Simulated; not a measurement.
# K2HfF6, RPBE: a self-consistent calculation at fixed positions

Program: an electronic-structure code (development build), plane waves with its own PAW datasets. The cell is a known structure type with other elements put in, then strained and with its atoms displaced. It was generated, and needn't be a real material.

## Input

Lengths are in Å, energies in eV and positions fractional. Keys for the starting density, mixing and convergence are left out.

```yaml
crystal:
  lattice:
    - [3.171065, 5.728945, -0.013308]
    - [-3.289679, 5.797426, -0.075422]
    - [0.035537, -0.029309, 3.678197]
  atoms:
    - { symbol: K, position: [0.33091, 0.324598, 0.499578] }
    - { symbol: K, position: [0.65104, 0.67882, 0.453639] }
    - { symbol: Hf, position: [0.986212, 0.992862, 0.034522] }
    - { symbol: F, position: [0.226825, 0.777282, 0.555288] }
    - { symbol: F, position: [0.783858, 0.96553, 0.461707] }
    - { symbol: F, position: [0.004148, 0.233533, 0.547525] }
    - { symbol: F, position: [0.716812, 0.307477, 0.939498] }
    - { symbol: F, position: [0.353408, 0.024017, 0.003489] }
    - { symbol: F, position: [0.018689, 0.668432, 0.032921] }
kpoints:
  mp_grid: { grid: [3, 3, 5], shift: [0.5, 0.0, 0.0] }
magnetization:
  spin_polarized: false
scf:
  occupations: { method: fermi_dirac, width: 0.0168 }
  lower_state_search: "off"
hamiltonian:
  pseudopotentials: { kind: paw }
  xc: rpbe
total_charge: 2
basis:
  ecutwfc: 420
```

## Result

- Free energy: -23698.6868 eV per cell, -2633.1874 eV per atom (its zero depends on the PAW datasets)
- Energy extrapolated to zero smearing: -23698.6727 eV per cell
- Valence electrons: 84
- k-points at the start of the run: 23
- Spin: not polarised

Electrons near each atom are the smooth valence density's integral over a sphere (radii in Å: K 1.40, Hf 1.40, F 0.96). The spheres may overlap, only waves up to 11 Å⁻¹ are summed, and the values aren't ionic charges.

| Atom | Electrons |
|---|---|
| K 1 | 7.82 |
| K 2 | 7.82 |
| Hf 3 | 23.66 |
| F 4 | 6.58 |
| F 5 | 6.62 |
| F 6 | 6.50 |
| F 7 | 6.63 |
| F 8 | 6.46 |
| F 9 | 6.57 |

Long-wave Fourier components of the smooth valence density, as its integral over the cell times exp(-iG·r), in electrons:

| h k l | d, Å | Re | Im |
|---|---|---|---|
| 1 1 0 | 5.762 | 20.8 | 2.96 |
| 0 1 0 | 5.684 | 24.9 | 1.05 |
| 1 0 0 | 5.585 | 24.3 | 1.65 |
| 0 0 1 | 3.677 | 7.24 | -2.66 |
| 1 2 0 | 3.332 | 12.4 | 0.99 |
| 2 1 0 | 3.272 | 21.5 | 11.7 |
| 1 -1 0 | 3.229 | 15.7 | -2.11 |
| 0 1 -1 | 3.123 | 11.6 | 3.14 |
| 1 1 -1 | 3.122 | 12.4 | 1.13 |
| 1 0 1 | 3.084 | 18.9 | -0.73 |
| 1 1 1 | 3.078 | 19.2 | 4.20 |
| 1 0 -1 | 3.059 | 13.7 | 4.74 |
| 0 1 1 | 3.054 | 20.2 | -5.23 |
| 2 2 0 | 2.881 | 8.04 | 2.80 |

This state isn't known to be the ground state.
